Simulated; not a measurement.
# Nd4S8Cu4, PBE: a self-consistent calculation at fixed positions

Program: an electronic-structure code (development build), plane waves with its own PAW datasets. The cell is strained, with displaced atoms. It was generated, and needn't be a real material.

## Input

Lengths are in Å, energies in eV and positions fractional. Keys for the starting density, mixing and convergence are left out.

```yaml
crystal:
  lattice:
    - [6.489991, -0.02739, 0.000447]
    - [-0.030145, 6.833214, 0.09268]
    - [-1.008546, 0.091467, 6.893768]
  atoms:
    - { symbol: Nd, position: [0.786423, 0.062196, 0.184933] }
    - { symbol: Nd, position: [0.153651, 0.520414, 0.291437] }
    - { symbol: Nd, position: [0.168215, 0.950253, 0.804274] }
    - { symbol: Nd, position: [0.753905, 0.41879, 0.703892] }
    - { symbol: S, position: [0.403219, 0.62491, 0.671074] }
    - { symbol: S, position: [0.578167, 0.071531, 0.775879] }
    - { symbol: S, position: [0.601794, 0.434313, 0.285546] }
    - { symbol: S, position: [0.40179, 0.853635, 0.220217] }
    - { symbol: Cu, position: [0.445898, 0.116951, 0.465263] }
    - { symbol: Cu, position: [0.648458, 0.674624, 0.04226] }
    - { symbol: Cu, position: [0.568026, 0.861547, 0.581798] }
    - { symbol: Cu, position: [0.385343, 0.328171, 0.910609] }
    - { symbol: S, position: [0.121118, 0.245131, 0.500877] }
    - { symbol: S, position: [0.941006, 0.709949, 0.010183] }
    - { symbol: S, position: [0.911662, 0.731668, 0.467281] }
    - { symbol: S, position: [0.065029, 0.302339, 0.019955] }
kpoints:
  mp_grid: { grid: [3, 3, 3], shift: [0.0, 0.0, 0.5] }
magnetization:
  spin_polarized: false
scf:
  occupations: { method: fermi_dirac }
  lower_state_search: "off"
hamiltonian:
  pseudopotentials: { kind: paw }
  xc: pbe
basis:
  ecutwfc: 420
```

## Result

- Free energy: -63050.8010 eV per cell, -3940.6751 eV per atom (its zero depends on the PAW datasets)
- Energy extrapolated to zero smearing: -63049.6022 eV per cell
- Valence electrons: 180
- k-points at the start of the run: 14
- Spin: not polarised

Electrons near each atom are the smooth valence density's integral over a sphere (radii in Å: Nd 1.40, S 1.32, Cu 1.40). The spheres may overlap, only waves up to 11 Å⁻¹ are summed, and the values aren't ionic charges.

| Atom | Electrons |
|---|---|
| Nd 1 | 11.50 |
| Nd 2 | 11.88 |
| Nd 3 | 11.52 |
| Nd 4 | 11.59 |
| S 5 | 5.57 |
| S 6 | 5.81 |
| S 7 | 5.30 |
| S 8 | 5.36 |
| Cu 9 | 19.03 |
| Cu 10 | 18.93 |
| Cu 11 | 19.55 |
| Cu 12 | 18.44 |
| S 13 | 5.52 |
| S 14 | 5.81 |
| S 15 | 5.37 |
| S 16 | 5.56 |

Long-wave Fourier components of the smooth valence density, as its integral over the cell times exp(-iG·r), in electrons:

| h k l | d, Å | Re | Im |
|---|---|---|---|
| 0 0 1 | 6.892 | -0.23 | 7.37 |
| 0 1 0 | 6.831 | 4.27 | 0.29 |
| 1 0 0 | 6.422 | -41.2 | 5.73 |
| 1 0 -1 | 5.079 | 7.08 | 17.3 |
| 0 1 1 | 4.917 | -18.4 | 6.77 |
| 0 1 -1 | 4.789 | -26.7 | -3.17 |
| 1 -1 0 | 4.690 | 8.86 | -1.82 |
| 1 1 0 | 4.668 | -34.3 | -0.07 |
| 1 0 1 | 4.392 | 16.5 | -7.86 |
| 1 -1 -1 | 4.122 | 19.9 | -7.07 |
| 1 1 -1 | 4.032 | 5.17 | -2.98 |
| 1 1 1 | 3.717 | 30.0 | 4.18 |
| 1 -1 1 | 3.672 | 51.1 | 4.68 |
| 0 0 2 | 3.446 | 19.4 | -3.17 |

This state isn't known to be the ground state.
